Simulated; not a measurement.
# F6FeBr, r2SCAN with spin-orbit coupling: a self-consistent calculation at fixed positions

Program: an electronic-structure code (development build), plane waves with its own PAW datasets. The cell is a known structure type with other elements put in, at an estimated volume. It was generated, and needn't be a real material.

## Input

Lengths are in Å, energies in eV and positions fractional. Keys for the starting density, mixing and convergence are left out.

```yaml
crystal:
  lattice:
    - [4.873387, 0.0, 0.0]
    - [-0.551764, 4.84205, 0.0]
    - [-0.551764, -0.618212, 4.802426]
  atoms:
    - { symbol: F, position: [0.0778, 0.8089, 0.7042] }
    - { symbol: F, position: [0.7042, 0.0778, 0.8089] }
    - { symbol: F, position: [0.8089, 0.7042, 0.0778] }
    - { symbol: F, position: [0.9222, 0.1911, 0.2958] }
    - { symbol: F, position: [0.2958, 0.9222, 0.1911] }
    - { symbol: F, position: [0.1911, 0.2958, 0.9222] }
    - { symbol: Fe, position: [0.5, 0.5, 0.5], spin: 4, spin_axis: [1.0, 0.0, 0.0] }
    - { symbol: Br, position: [0.0, 0.0, 0.0] }
kpoints:
  mp_grid: { grid: [4, 4, 4], shift: [0.0, 0.0, 0.0] }
magnetization:
  noncollinear: true
  spin_orbit: true
scf:
  occupations: { method: fermi_dirac }
hamiltonian:
  pseudopotentials: { kind: paw_fr }
  xc: r2scan
basis:
  ecutwfc: 500
```

## Result

- Free energy: -12118.6825 eV per cell, -1514.8353 eV per atom (its zero depends on the PAW datasets)
- Energy extrapolated to zero smearing: -12118.6249 eV per cell
- Valence electrons: 65
- k-points at the start of the run: 36
- Spin: spinor wavefunctions
- Total spin moment of the cell: about (3.4, 0.0, 0.0) μB

Electrons near each atom are the smooth valence density's integral over a sphere (radii in Å: F 0.96, Fe 1.40, Br 1.40). The spheres may overlap, only waves up to 11 Å⁻¹ are summed, and the values aren't ionic charges. The spin moments are the program's own, under a smooth weight round each atom that overlaps its neighbours', so an atom can show some of a neighbour's spin and they needn't add up to the total.

| Atom | Electrons | Spin moment (x, y, z), μB |
|---|---|---|
| F 1 | 6.81 | 0.01, 0.00, 0.00 |
| F 2 | 6.81 | 0.01, 0.00, 0.00 |
| F 3 | 6.81 | 0.01, 0.00, 0.00 |
| F 4 | 6.81 | 0.01, 0.00, 0.00 |
| F 5 | 6.81 | 0.01, 0.00, 0.00 |
| F 6 | 6.81 | 0.01, 0.00, 0.00 |
| Fe 7 | 14.62 | 2.96, 0.00, 0.00 |
| Br 8 | 9.61 | 0.01, 0.00, 0.00 |

Long-wave Fourier components of the smooth valence density, as its integral over the cell times exp(-iG·r), in electrons:

| h k l | d, Å | Re | Im |
|---|---|---|---|
| 0 0 1 | 4.802 | 3.01 | 0.00 |
| 1 0 0 | 4.802 | 3.01 | 0.00 |
| 0 1 0 | 4.802 | 3.01 | 0.00 |
| 0 1 -1 | 3.636 | 15.3 | 0.00 |
| 1 0 -1 | 3.636 | 15.3 | 0.00 |
| 1 -1 0 | 3.636 | 15.3 | 0.00 |
| 1 0 1 | 3.198 | 13.9 | 0.00 |
| 0 1 1 | 3.198 | 13.9 | 0.00 |
| 1 1 0 | 3.198 | 13.9 | 0.00 |
| 1 -1 1 | 2.899 | -3.93 | 0.00 |
| 1 1 -1 | 2.899 | -3.93 | 0.00 |
| 1 -1 -1 | 2.899 | -3.93 | 0.00 |
| 1 1 1 | 2.475 | -33.1 | 0.00 |
| 0 0 2 | 2.401 | 1.87 | 0.00 |

This state isn't known to be the ground state.
